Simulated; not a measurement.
# Au5Ba, PBE0: a self-consistent calculation at fixed positions

Program: an electronic-structure code (development build), plane waves with its own PAW datasets. The cell is strained, with displaced atoms. It was generated, and needn't be a real material.

## Input

Lengths are in Å, energies in eV and positions fractional. Keys for the starting density, mixing and convergence are left out.

```yaml
crystal:
  lattice:
    - [2.867708, 4.964092, -0.003801]
    - [-2.863734, 4.961798, -0.003406]
    - [-0.000315, -0.003322, 4.576789]
  atoms:
    - { symbol: Au, position: [0.32181, 0.332354, 0.033101] }
    - { symbol: Au, position: [0.739179, 0.670023, 0.022189] }
    - { symbol: Ba, position: [0.025583, 0.955172, 0.008403] }
    - { symbol: Au, position: [0.503581, 0.515718, 0.507597] }
    - { symbol: Au, position: [0.508468, 0.022792, 0.524343] }
    - { symbol: Au, position: [0.989582, 0.515094, 0.546884] }
kpoints:
  mp_grid: { grid: [2, 2, 3], shift: [0, 0, 0] }
magnetization:
  spin_polarized: false
scf:
  occupations: { method: fermi_dirac }
hamiltonian:
  pseudopotentials: { kind: paw }
  xc: pbe0
basis:
  ecutwfc: 420
```

## Result

The hybrid ran on the mesh above. Its free energy and density were then corrected to a 4×4×4 mesh, by adding the change that a PBE run showed between the two meshes.

- Free energy: -71701.8966 eV per cell, -11950.3161 eV per atom (its zero depends on the PAW datasets)
- Valence electrons: 105
- k-points at the start of the run: 8
- Spin: not polarised

Electrons near each atom are the smooth valence density's integral over a sphere (radii in Å: Au 1.40, Ba 1.40). The spheres may overlap, only waves up to 11 Å⁻¹ are summed, and the values aren't ionic charges.

| Atom | Electrons |
|---|---|
| Au 1 | 17.93 |
| Au 2 | 18.01 |
| Ba 3 | 7.40 |
| Au 4 | 17.82 |
| Au 5 | 17.89 |
| Au 6 | 18.02 |

Long-wave Fourier components of the smooth valence density, as its integral over the cell times exp(-iG·r), in electrons:

| h k l | d, Å | Re | Im |
|---|---|---|---|
| 1 0 0 | 4.965 | -17.4 | 2.74 |
| 1 1 0 | 4.963 | -31.5 | 6.92 |
| 0 1 0 | 4.962 | -25.1 | 2.70 |
| 0 0 1 | 4.577 | -8.86 | 1.90 |
| 1 1 -1 | 3.367 | -2.61 | 4.98 |
| 1 0 -1 | 3.367 | 12.0 | -3.30 |
| 0 1 -1 | 3.365 | 4.87 | 1.18 |
| 1 0 1 | 3.364 | 10.0 | 1.19 |
| 0 1 1 | 3.363 | 3.24 | 0.31 |
| 1 1 1 | 3.362 | -0.93 | 0.44 |
| 2 1 0 | 2.866 | 9.33 | -9.07 |
| 1 -1 0 | 2.866 | 13.1 | -7.23 |
| 1 2 0 | 2.865 | 13.4 | 1.57 |
| 2 0 0 | 2.483 | 15.3 | 5.38 |

This state isn't known to be the ground state.
